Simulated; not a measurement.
# Fe2Cl6, PBEsol: a self-consistent calculation at fixed positions

Program: an electronic-structure code (development build), plane waves with its own PAW datasets. The cell is strained, with displaced atoms. It was generated, and needn't be a real material.

## Input

Lengths are in Å, energies in eV and positions fractional. Keys for the starting density, mixing and convergence are left out.

```yaml
crystal:
  lattice:
    - [3.137996, -5.250619, -0.062385]
    - [-3.013519, 1.891038, 5.811276]
    - [-2.895196, -5.110438, -0.107866]
  atoms:
    - { symbol: Fe, position: [0.662407, 0.989643, 0.673148], spin: 4, spin_axis: [-0.49284, -0.86993, -0.01836] }
    - { symbol: Fe, position: [0.349527, 0.008018, 0.332713], spin: -4, spin_axis: [-0.49284, -0.86993, -0.01836] }
    - { symbol: Cl, position: [0.49939, 0.221753, 0.574817] }
    - { symbol: Cl, position: [0.763, 0.215226, 0.948415] }
    - { symbol: Cl, position: [0.164378, 0.225083, 0.275493] }
    - { symbol: Cl, position: [0.500265, 0.765366, 0.405479] }
    - { symbol: Cl, position: [0.207924, 0.772353, 0.079031] }
    - { symbol: Cl, position: [0.847196, 0.766894, 0.73466] }
kpoints:
  mp_grid: { grid: [4, 3, 4], shift: [0.5, 0.0, 0.0] }
magnetization:
  noncollinear: true
  spin_orbit: false
scf:
  occupations: { method: fermi_dirac, width: 0.0326 }
hamiltonian:
  pseudopotentials: { kind: paw }
  xc: pbesol
basis:
  ecutwfc: 420
```

## Result

- Free energy: -15267.7779 eV per cell, -1908.4722 eV per atom (its zero depends on the PAW datasets)
- Energy extrapolated to zero smearing: -15267.7775 eV per cell
- Valence electrons: 74
- k-points at the start of the run: 24
- Spin: spinor wavefunctions
- Total spin moment of the cell: about (0.0, 0.0, 0.0) μB

Electrons near each atom are the smooth valence density's integral over a sphere (radii in Å: Fe 1.40, Cl 1.28). The spheres may overlap, only waves up to 11 Å⁻¹ are summed, and the values aren't ionic charges. The spin moments are the program's own, under a smooth weight round each atom that overlaps its neighbours', so an atom can show some of a neighbour's spin and they needn't add up to the total.

| Atom | Electrons | Spin moment (x, y, z), μB |
|---|---|---|
| Fe 1 | 15.34 | -1.74, -3.07, -0.07 |
| Fe 2 | 15.69 | 1.71, 3.01, 0.06 |
| Cl 3 | 6.23 | 0.05, 0.08, 0.00 |
| Cl 4 | 6.29 | 0.03, 0.05, 0.00 |
| Cl 5 | 6.18 | 0.01, 0.02, 0.00 |
| Cl 6 | 6.19 | 0.00, -0.01, 0.00 |
| Cl 7 | 6.23 | -0.01, -0.01, 0.00 |
| Cl 8 | 6.17 | -0.02, -0.04, 0.00 |

Long-wave Fourier components of the smooth valence density, as its integral over the cell times exp(-iG·r), in electrons:

| h k l | d, Å | Re | Im |
|---|---|---|---|
| 0 1 0 | 5.803 | 33.5 | 0.44 |
| 1 -1 0 | 5.090 | -15.7 | -0.47 |
| 0 0 1 | 4.939 | -13.9 | -1.18 |
| 1 0 1 | 4.915 | -15.6 | 1.94 |
| 1 0 0 | 4.533 | -17.7 | 0.46 |
| 1 -1 1 | 4.514 | -14.3 | 1.06 |
| 0 1 1 | 4.347 | -14.6 | 0.34 |
| 1 -2 0 | 3.373 | -9.60 | 0.10 |
| 0 1 -1 | 3.362 | -9.14 | 0.09 |
| 1 1 1 | 3.277 | -9.70 | 0.68 |
| 2 -1 1 | 3.057 | 12.9 | -1.85 |
| 1 -1 -1 | 3.014 | 11.0 | -0.94 |
| 1 0 2 | 2.935 | 12.7 | -1.55 |
| 1 -2 1 | 2.934 | -11.3 | 0.23 |

This state isn't known to be the ground state.
